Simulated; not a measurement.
# Ni2Na3O4, PBEsol: a self-consistent calculation at fixed positions

Program: an electronic-structure code (development build), plane waves with its own PAW datasets. The cell is a crystal's, with a point defect. It was generated, and needn't be a real material.

## Input

Lengths are in Å, energies in eV and positions fractional. Keys for the starting density, mixing and convergence are left out.

```yaml
crystal:
  lattice:
    - [2.794837, 0.02587, 0.002885]
    - [1.350907, -4.805567, -0.097424]
    - [-0.00847, -0.161463, -8.251201]
  atoms:
    - { symbol: Ni, position: [0.043635, 0.779109, 0.021759] }
    - { symbol: Ni, position: [0.817975, 0.249817, 0.515598] }
    - { symbol: Na, position: [0.372559, 0.25583, 0.160473] }
    - { symbol: Na, position: [0.608458, 0.788479, 0.633166] }
    - { symbol: Na, position: [0.153496, 0.746462, 0.338138] }
    - { symbol: O, position: [0.490235, 0.04968, 0.419103] }
    - { symbol: O, position: [0.514734, 0.990059, 0.886771] }
    - { symbol: O, position: [0.253621, 0.435055, 0.580878] }
    - { symbol: O, position: [0.660144, 0.542436, 0.090816] }
kpoints:
  mp_grid: { grid: [7, 4, 3], shift: [0.0, 0.0, 0.0] }
magnetization:
  spin_polarized: false
scf:
  occupations: { method: fermi_dirac }
  lower_state_search: "off"
hamiltonian:
  pseudopotentials: { kind: paw }
  xc: pbesol
total_charge: -1
basis:
  ecutwfc: 420
```

## Result

- Free energy: -18271.3196 eV per cell, -2030.1466 eV per atom (its zero depends on the PAW datasets)
- Energy extrapolated to zero smearing: -18271.3088 eV per cell
- Valence electrons: 88
- k-points at the start of the run: 43
- Spin: not polarised

Electrons near each atom are the smooth valence density's integral over a sphere (radii in Å: Ni 1.38, Na 1.40, O 0.95). The spheres may overlap, only waves up to 11 Å⁻¹ are summed, and the values aren't ionic charges.

| Atom | Electrons |
|---|---|
| Ni 1 | 18.31 |
| Ni 2 | 19.36 |
| Na 3 | 8.96 |
| Na 4 | 8.70 |
| Na 5 | 8.74 |
| O 6 | 5.79 |
| O 7 | 5.52 |
| O 8 | 5.80 |
| O 9 | 5.71 |

Long-wave Fourier components of the smooth valence density, as its integral over the cell times exp(-iG·r), in electrons:

| h k l | d, Å | Re | Im |
|---|---|---|---|
| 0 0 1 | 8.246 | -6.46 | -8.04 |
| 0 1 0 | 4.815 | 4.71 | 5.13 |
| 0 1 1 | 4.232 | 0.08 | 24.8 |
| 0 0 2 | 4.123 | 30.8 | -14.1 |
| 0 1 -1 | 4.087 | 1.99 | 19.1 |
| 0 1 2 | 3.196 | -2.76 | 11.5 |
| 0 1 -2 | 3.072 | 5.36 | -15.9 |
| 0 0 3 | 2.749 | 1.33 | 0.30 |
| 1 0 0 | 2.697 | 1.33 | 2.00 |
| 1 1 0 | 2.670 | 4.56 | 11.7 |
| 1 0 -1 | 2.573 | 13.8 | -6.61 |
| 1 0 1 | 2.554 | -4.47 | -13.7 |
| 1 1 1 | 2.548 | 3.44 | 6.00 |
| 1 1 -1 | 2.533 | -12.9 | 17.9 |

This state isn't known to be the ground state.
